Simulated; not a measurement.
# LuAl8Fe4, a composed functional: a self-consistent calculation at fixed positions

Program: an electronic-structure code (development build), plane waves with its own PAW datasets. The cell is a slab in vacuum. It was generated, and needn't be a real material.

## Input

Lengths are in Å, energies in eV and positions fractional. Keys for the starting density, mixing and convergence are left out.

```yaml
crystal:
  lattice:
    - [6.598269, 0.0, 0.0]
    - [-1.896961, 4.726295, 0.0]
    - [0.0, 0.0, 14.777451]
  atoms:
    - { symbol: Lu, position: [0.029733, 0.229585, 0.170287] }
    - { symbol: Al, position: [0.797512, 0.606654, 0.07883] }
    - { symbol: Al, position: [0.783735, 0.596312, 0.261994] }
    - { symbol: Al, position: [0.247016, 0.832974, 0.253928] }
    - { symbol: Al, position: [0.22179, 0.813597, 0.085798] }
    - { symbol: Al, position: [0.3682, 0.420211, 0.312735] }
    - { symbol: Al, position: [0.331046, 0.388575, 0.020036] }
    - { symbol: Al, position: [0.678896, 0.037555, 0.026858] }
    - { symbol: Al, position: [0.684652, 0.084514, 0.301761] }
    - { symbol: Fe, position: [0.512804, 0.705975, 0.177122] }
    - { symbol: Fe, position: [0.038451, 0.987308, 0.361548] }
    - { symbol: Fe, position: [0.511741, 0.210848, 0.175959] }
    - { symbol: Fe, position: [0.022314, 0.503031, 0.369886] }
kpoints:
  mp_grid: { grid: [3, 4, 1], shift: [0.5, 0.5, 0.0] }
magnetization:
  spin_polarized: false
scf:
  occupations: { method: fermi_dirac }
  lower_state_search: "off"
hamiltonian:
  pseudopotentials: { kind: paw }
  xc:
    exchange: { pbe: { weight: 1.0, kappa: 1.295, mu: 0.1757 } }
    correlation: pbesol
basis:
  ecutwfc: 420
```

## Result

- Free energy: -36849.6304 eV per cell, -2834.5870 eV per atom (its zero depends on the PAW datasets)
- Energy extrapolated to zero smearing: -36849.3550 eV per cell
- Valence electrons: 113
- k-points at the start of the run: 6
- Spin: not polarised

Electrons near each atom are the smooth valence density's integral over a sphere (radii in Å: Lu 1.40, Al 1.40, Fe 1.40). The spheres may overlap, only waves up to 11 Å⁻¹ are summed, and the values aren't ionic charges.

| Atom | Electrons |
|---|---|
| Lu 1 | 22.95 |
| Al 2 | 2.14 |
| Al 3 | 2.52 |
| Al 4 | 2.62 |
| Al 5 | 2.24 |
| Al 6 | 2.21 |
| Al 7 | 1.84 |
| Al 8 | 1.87 |
| Al 9 | 2.24 |
| Fe 10 | 16.06 |
| Fe 11 | 15.59 |
| Fe 12 | 16.04 |
| Fe 13 | 15.59 |

Long-wave Fourier components of the smooth valence density, as its integral over the cell times exp(-iG·r), in electrons:

| h k l | d, Å | Re | Im |
|---|---|---|---|
| 0 0 1 | 14.777 | 13.0 | -87.7 |
| 0 0 2 | 7.389 | -35.6 | -15.6 |
| 1 0 0 | 6.123 | 18.8 | -7.15 |
| 1 0 1 | 5.657 | -26.9 | -10.5 |
| 1 0 -1 | 5.657 | -16.0 | 15.6 |
| 0 0 3 | 4.926 | -19.6 | -8.99 |
| 0 1 0 | 4.726 | 1.39 | -17.7 |
| 1 0 2 | 4.715 | 5.66 | 31.8 |
| 1 0 -2 | 4.715 | -1.19 | -29.1 |
| 1 -1 0 | 4.678 | 5.56 | 15.6 |
| 0 1 1 | 4.502 | -13.7 | -11.4 |
| 0 1 -1 | 4.502 | 16.9 | -7.93 |
| 1 -1 1 | 4.460 | 17.1 | 5.12 |
| 1 -1 -1 | 4.460 | -9.51 | 15.4 |

This state isn't known to be the ground state.
